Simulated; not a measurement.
# Ba3In2O6, a composed functional: a self-consistent calculation at fixed positions

Program: an electronic-structure code (development build), plane waves with its own PAW datasets. The cell matches entry 1534598 of the Crystallography Open Database, at 1.005 times its volume per atom.

## Input

Lengths are in Å, energies in eV and positions fractional. Keys for the starting density, mixing and convergence are left out.

```yaml
crystal:
  lattice:
    - [0.0, 4.199369, 0.0]
    - [4.199369, 0.0, 0.0]
    - [2.099685, 2.099685, -10.862269]
  atoms:
    - { symbol: Ba, position: [0.5, 0.5, 0.0] }
    - { symbol: In, position: [0.10234, 0.10234, 0.79532] }
    - { symbol: In, position: [0.89766, 0.89766, 0.20468] }
    - { symbol: O, position: [0.1976, 0.1976, 0.6048] }
    - { symbol: O, position: [0.8024, 0.8024, 0.3952] }
    - { symbol: Ba, position: [0.68335, 0.68335, 0.6333] }
    - { symbol: Ba, position: [0.31665, 0.31665, 0.3667] }
    - { symbol: O, position: [0.0833, 0.5833, 0.8334] }
    - { symbol: O, position: [0.5833, 0.0833, 0.8334] }
    - { symbol: O, position: [0.9167, 0.4167, 0.1666] }
    - { symbol: O, position: [0.4167, 0.9167, 0.1666] }
kpoints:
  mp_grid: { grid: [5, 5, 2], shift: [0.5, 0.5, 0.0] }
magnetization:
  spin_polarized: false
scf:
  occupations: { method: fermi_dirac }
  lower_state_search: "off"
hamiltonian:
  pseudopotentials: { kind: paw }
  xc: { exchange: b88, correlation: pbe }
total_charge: -1
basis:
  ecutwfc: 420
```

## Result

- Free energy: -32563.6491 eV per cell, -2960.3317 eV per atom (its zero depends on the PAW datasets)
- Energy extrapolated to zero smearing: -32563.6035 eV per cell
- Valence electrons: 93
- k-points at the start of the run: 18
- Spin: not polarised

Electrons near each atom are the smooth valence density's integral over a sphere (radii in Å: Ba 1.40, In 1.40, O 0.95). The spheres may overlap, only waves up to 11 Å⁻¹ are summed, and the values aren't ionic charges.

| Atom | Electrons |
|---|---|
| Ba 1 | 7.46 |
| In 2 | 11.87 |
| In 3 | 11.87 |
| O 4 | 5.64 |
| O 5 | 5.64 |
| Ba 6 | 7.43 |
| Ba 7 | 7.43 |
| O 8 | 5.67 |
| O 9 | 5.67 |
| O 10 | 5.67 |
| O 11 | 5.67 |

Long-wave Fourier components of the smooth valence density, as its integral over the cell times exp(-iG·r), in electrons:

| h k l | d, Å | Re | Im |
|---|---|---|---|
| 0 0 1 | 10.862 | 6.42 | 0.00 |
| 0 0 2 | 5.431 | -20.9 | 0.00 |
| 0 1 0 | 4.123 | 8.55 | 0.00 |
| 1 0 0 | 4.123 | 8.55 | 0.00 |
| 0 1 1 | 4.123 | 8.55 | 0.00 |
| 1 0 1 | 4.123 | 8.55 | 0.00 |
| 0 1 2 | 3.633 | -10.4 | 0.00 |
| 0 1 -1 | 3.633 | -10.4 | 0.00 |
| 1 0 2 | 3.633 | -10.4 | 0.00 |
| 1 0 -1 | 3.633 | -10.4 | 0.00 |
| 0 0 3 | 3.621 | -17.2 | 0.00 |
| 0 1 3 | 3.019 | -15.4 | 0.00 |
| 0 1 -2 | 3.019 | -15.4 | 0.00 |
| 1 0 3 | 3.019 | -15.4 | 0.00 |

This state isn't known to be the ground state.
